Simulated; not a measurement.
# O2S2La2N2, PBE: a self-consistent calculation at fixed positions

Program: an electronic-structure code (development build), plane waves with its own PAW datasets. The cell is a known structure type with other elements put in, at an estimated volume. It was generated, and needn't be a real material.

## Input

Lengths are in Å, energies in eV and positions fractional. Keys for the starting density, mixing and convergence are left out.

```yaml
crystal:
  lattice:
    - [3.917989, 0.0, 0.0]
    - [0.0, 3.917989, 0.0]
    - [0.0, 0.0, 8.350627]
  atoms:
    - { symbol: O, position: [0.25, 0.75, 0.0] }
    - { symbol: O, position: [0.75, 0.25, 0.0] }
    - { symbol: S, position: [0.25, 0.25, 0.661] }
    - { symbol: S, position: [0.75, 0.75, 0.339] }
    - { symbol: La, position: [0.25, 0.25, 0.1478] }
    - { symbol: La, position: [0.75, 0.75, 0.8522] }
    - { symbol: "N", position: [0.25, 0.75, 0.5] }
    - { symbol: "N", position: [0.75, 0.25, 0.5] }
kpoints:
  mp_grid: { grid: [5, 5, 2], shift: [0.0, 0.0, 0.0] }
magnetization:
  spin_polarized: false
scf:
  occupations: { method: fermi_dirac }
  lower_state_search: "off"
hamiltonian:
  pseudopotentials: { kind: paw }
  xc: pbe
basis:
  ecutwfc: 420
```

## Result

- Free energy: -16206.6112 eV per cell, -2025.8264 eV per atom (its zero depends on the PAW datasets)
- Energy extrapolated to zero smearing: -16206.4775 eV per cell
- Valence electrons: 56
- k-points at the start of the run: 12
- Spin: not polarised

Electrons near each atom are the smooth valence density's integral over a sphere (radii in Å: O 0.95, S 1.32, La 1.40, N 1.02). The spheres may overlap, only waves up to 11 Å⁻¹ are summed, and the values aren't ionic charges.

| Atom | Electrons |
|---|---|
| O 1 | 5.76 |
| O 2 | 5.76 |
| S 3 | 5.09 |
| S 4 | 5.09 |
| La 5 | 8.37 |
| La 6 | 8.37 |
| N 7 | 4.28 |
| N 8 | 4.28 |

Long-wave Fourier components of the smooth valence density, as its integral over the cell times exp(-iG·r), in electrons:

| h k l | d, Å | Re | Im |
|---|---|---|---|
| 0 0 1 | 8.351 | 7.72 | 0.00 |
| 0 0 2 | 4.175 | 11.7 | 0.00 |
| 0 1 1 | 3.547 | -2.73 | 0.00 |
| 0 1 -1 | 3.547 | 2.73 | 0.00 |
| 1 0 1 | 3.547 | -2.73 | 0.00 |
| 1 0 -1 | 3.547 | 2.73 | 0.00 |
| 0 1 2 | 2.857 | -11.4 | 0.00 |
| 0 1 -2 | 2.857 | 11.4 | 0.00 |
| 1 0 2 | 2.857 | -11.4 | 0.00 |
| 1 0 -2 | 2.857 | 11.4 | 0.00 |
| 0 0 3 | 2.784 | 0.35 | 0.00 |
| 1 1 0 | 2.770 | 3.35 | 0.00 |
| 1 -1 0 | 2.770 | -3.35 | 0.00 |
| 1 1 1 | 2.630 | 0.77 | 0.00 |

This state isn't known to be the ground state.
